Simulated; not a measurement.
# O2, PBE: a self-consistent calculation at fixed positions

Program: an electronic-structure code (development build), plane waves with its own PAW datasets. The system is an isolated atom, molecule or cluster in a periodic box.

## Input

Lengths are in Å, energies in eV and positions fractional. Keys for the starting density, mixing and convergence are left out.

```yaml
crystal:
  lattice:
    - [9.115151, 0.0, 0.0]
    - [0.0, 9.187701, 0.0]
    - [0.0, 0.0, 9.260924]
  atoms:
    - { symbol: O, position: [0.457648151, 0.547767516, 0.518624109], spin: 1.0 }
    - { symbol: O, position: [0.542351849, 0.452232484, 0.481375891], spin: 1.0 }
kpoints:
  mp_grid: { grid: [1, 1, 1], shift: [0.0, 0.0, 0.0] }
magnetization:
  spin_polarized: true
scf:
  occupations: { method: fermi_dirac }
hamiltonian:
  pseudopotentials: { kind: paw }
  xc: pbe
basis:
  ecutwfc: 420
```

## Result

- Free energy: -1129.9375 eV per cell, -564.9687 eV per atom (its zero depends on the PAW datasets)
- Energy extrapolated to zero smearing: -1129.9374 eV per cell
- Valence electrons: 12
- k-points at the start of the run: 1
- Spin: collinear
- Total spin moment of the cell: about 2.0 μB

Electrons near each atom are the smooth valence density's integral over a sphere (radii in Å: O 0.95). The spheres may overlap, only waves up to 11 Å⁻¹ are summed, and the values aren't ionic charges. The spin moments are the program's own, from other spheres that don't overlap.

| Atom | Electrons | Spin moment, μB |
|---|---|---|
| O 1 | 5.86 | 0.56 |
| O 2 | 5.86 | 0.56 |

Long-wave Fourier components of the smooth valence density, as its integral over the cell times exp(-iG·r), in electrons:

| h k l | d, Å | Re | Im |
|---|---|---|---|
| 0 0 1 | 9.261 | -11.5 | 0.00 |
| 0 1 0 | 9.188 | -11.0 | 0.00 |
| 1 0 0 | 9.115 | -11.1 | 0.00 |
| 0 1 1 | 6.522 | 10.1 | 0.00 |
| 0 1 -1 | 6.522 | 10.9 | 0.00 |
| 1 0 1 | 6.496 | 10.9 | 0.00 |
| 1 0 -1 | 6.496 | 10.3 | 0.00 |
| 1 1 0 | 6.471 | 11.1 | 0.00 |
| 1 -1 0 | 6.471 | 9.30 | 0.00 |
| 1 1 1 | 5.304 | -10.5 | 0.00 |
| 1 1 -1 | 5.304 | -10.6 | 0.00 |
| 1 -1 1 | 5.304 | -9.57 | 0.00 |
| 1 -1 -1 | 5.304 | -8.20 | 0.00 |
| 0 0 2 | 4.630 | 9.99 | 0.00 |

This state isn't known to be the ground state.
